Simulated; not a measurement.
# PrSi2Ca2, r2SCAN: a self-consistent calculation at fixed positions

Program: an electronic-structure code (development build), plane waves with its own PAW datasets. The cell is a known structure type with other elements put in, then strained and with its atoms displaced. It was generated, and needn't be a real material.

## Input

Lengths are in Å, energies in eV and positions fractional. Keys for the starting density, mixing and convergence are left out.

```yaml
crystal:
  lattice:
    - [-0.032456, 4.743725, -0.004376]
    - [4.710201, -0.032456, -0.007911]
    - [2.348269, 2.360832, -5.407206]
  atoms:
    - { symbol: Pr, position: [0.018705, 0.023068, 0.991511] }
    - { symbol: Si, position: [0.364532, 0.440639, 0.246874] }
    - { symbol: Si, position: [0.601287, 0.60051, 0.749205] }
    - { symbol: Ca, position: [0.767549, 0.224952, 0.518489] }
    - { symbol: Ca, position: [0.267217, 0.723338, 0.493315] }
kpoints:
  mp_grid: { grid: [4, 4, 4], shift: [0.0, 0.0, 0.5] }
magnetization:
  spin_polarized: false
scf:
  occupations: { method: gaussian, width: 0.0479 }
  lower_state_search: standard
hamiltonian:
  pseudopotentials: { kind: paw }
  xc: r2scan
basis:
  ecutwfc: 500
```

## Result

- Free energy: -11867.8041 eV per cell, -2373.5608 eV per atom (its zero depends on the PAW datasets)
- Energy extrapolated to zero smearing: -11867.7907 eV per cell
- Valence electrons: 41
- k-points at the start of the run: 32
- Spin: not polarised

Electrons near each atom are the smooth valence density's integral over a sphere (radii in Å: Pr 1.40, Si 1.40, Ca 1.40). The spheres may overlap, only waves up to 11 Å⁻¹ are summed, and the values aren't ionic charges.

| Atom | Electrons |
|---|---|
| Pr 1 | 10.34 |
| Si 2 | 3.36 |
| Si 3 | 3.35 |
| Ca 4 | 8.75 |
| Ca 5 | 8.86 |

Long-wave Fourier components of the smooth valence density, as its integral over the cell times exp(-iG·r), in electrons:

| h k l | d, Å | Re | Im |
|---|---|---|---|
| 0 0 1 | 5.401 | -6.45 | 1.11 |
| 1 0 1 | 4.346 | 4.00 | -0.78 |
| 1 0 0 | 4.340 | 4.86 | -1.40 |
| 0 1 1 | 4.323 | 7.32 | -0.33 |
| 0 1 0 | 4.312 | 4.02 | -0.64 |
| 1 -1 0 | 3.365 | -2.59 | 4.15 |
| 1 1 1 | 3.319 | -3.22 | -1.55 |
| 1 0 2 | 2.871 | 8.40 | -0.09 |
| 1 0 -1 | 2.865 | 7.34 | -0.73 |
| 0 1 2 | 2.865 | 5.30 | -0.65 |
| 1 -1 -1 | 2.858 | 15.1 | -2.77 |
| 0 1 -1 | 2.856 | 5.21 | -1.37 |
| 1 -1 1 | 2.855 | 15.8 | -2.75 |
| 1 1 2 | 2.833 | 14.9 | -1.00 |

This state isn't known to be the ground state.
